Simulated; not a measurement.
# Ge8Li4Ca4, a composed functional: a self-consistent calculation at fixed positions

Program: an electronic-structure code (development build), plane waves with its own PAW datasets. The cell is strained, with displaced atoms. It was generated, and needn't be a real material.

## Input

Lengths are in Å, energies in eV and positions fractional. Keys for the starting density, mixing and convergence are left out.

```yaml
crystal:
  lattice:
    - [8.170301, 0.003102, 0.004092]
    - [0.001511, 4.048515, 0.017173]
    - [0.005462, 0.047063, 10.355208]
  atoms:
    - { symbol: Ge, position: [0.658279, 0.244478, 0.68524] }
    - { symbol: Ge, position: [0.846237, 0.765566, 0.187641] }
    - { symbol: Ge, position: [0.168538, 0.246355, 0.824556] }
    - { symbol: Ge, position: [0.338636, 0.757146, 0.305014] }
    - { symbol: Li, position: [0.993098, 0.265454, 0.633009] }
    - { symbol: Li, position: [0.518222, 0.747514, 0.13081] }
    - { symbol: Li, position: [0.489171, 0.236027, 0.885717] }
    - { symbol: Li, position: [0.023498, 0.764274, 0.379967] }
    - { symbol: Ge, position: [0.216654, 0.24889, 0.440802] }
    - { symbol: Ge, position: [0.280298, 0.765859, 0.953378] }
    - { symbol: Ge, position: [0.746506, 0.260131, 0.059619] }
    - { symbol: Ge, position: [0.787084, 0.718186, 0.575178] }
    - { symbol: Ca, position: [0.134385, 0.232873, 0.14156] }
    - { symbol: Ca, position: [0.356469, 0.775153, 0.642652] }
    - { symbol: Ca, position: [0.632788, 0.209841, 0.364382] }
    - { symbol: Ca, position: [0.861712, 0.721181, 0.855741] }
kpoints:
  mp_grid: { grid: [3, 5, 2], shift: [0.5, 0.5, 0.5] }
magnetization:
  spin_polarized: false
scf:
  occupations: { method: gaussian, width: 0.0141 }
  lower_state_search: "off"
hamiltonian:
  pseudopotentials: { kind: paw }
  xc: { exchange: pbe, correlation: pbe }
basis:
  ecutwfc: 420
```

## Result

- Free energy: -42453.4882 eV per cell, -2653.3430 eV per atom (its zero depends on the PAW datasets)
- Energy extrapolated to zero smearing: -42453.4876 eV per cell
- Valence electrons: 164
- k-points at the start of the run: 15
- Spin: not polarised

Electrons near each atom are the smooth valence density's integral over a sphere (radii in Å: Ge 1.40, Li 1.40, Ca 1.40). The spheres may overlap, only waves up to 11 Å⁻¹ are summed, and the values aren't ionic charges.

| Atom | Electrons |
|---|---|
| Ge 1 | 12.97 |
| Ge 2 | 12.96 |
| Ge 3 | 12.94 |
| Ge 4 | 12.93 |
| Li 5 | 2.86 |
| Li 6 | 2.84 |
| Li 7 | 2.81 |
| Li 8 | 2.86 |
| Ge 9 | 12.88 |
| Ge 10 | 12.92 |
| Ge 11 | 12.93 |
| Ge 12 | 12.93 |
| Ca 13 | 8.48 |
| Ca 14 | 8.42 |
| Ca 15 | 8.41 |
| Ca 16 | 8.47 |

Long-wave Fourier components of the smooth valence density, as its integral over the cell times exp(-iG·r), in electrons:

| h k l | d, Å | Re | Im |
|---|---|---|---|
| 0 0 1 | 10.355 | 1.98 | -0.23 |
| 1 0 0 | 8.170 | 2.98 | -1.04 |
| 1 0 1 | 6.417 | 7.20 | -1.77 |
| 1 0 -1 | 6.411 | 12.0 | 0.09 |
| 0 0 2 | 5.178 | -4.67 | -2.97 |
| 1 0 2 | 4.375 | 39.9 | -3.90 |
| 1 0 -2 | 4.371 | -36.6 | -0.73 |
| 2 0 0 | 4.085 | -56.8 | 4.03 |
| 0 1 0 | 4.048 | 2.97 | -0.26 |
| 2 0 1 | 3.801 | 7.12 | 2.17 |
| 2 0 -1 | 3.799 | -11.6 | 5.64 |
| 0 1 1 | 3.782 | 10.7 | -2.94 |
| 0 1 -1 | 3.759 | -9.57 | 3.86 |
| 1 1 0 | 3.629 | -2.21 | -4.93 |

This state isn't known to be the ground state.
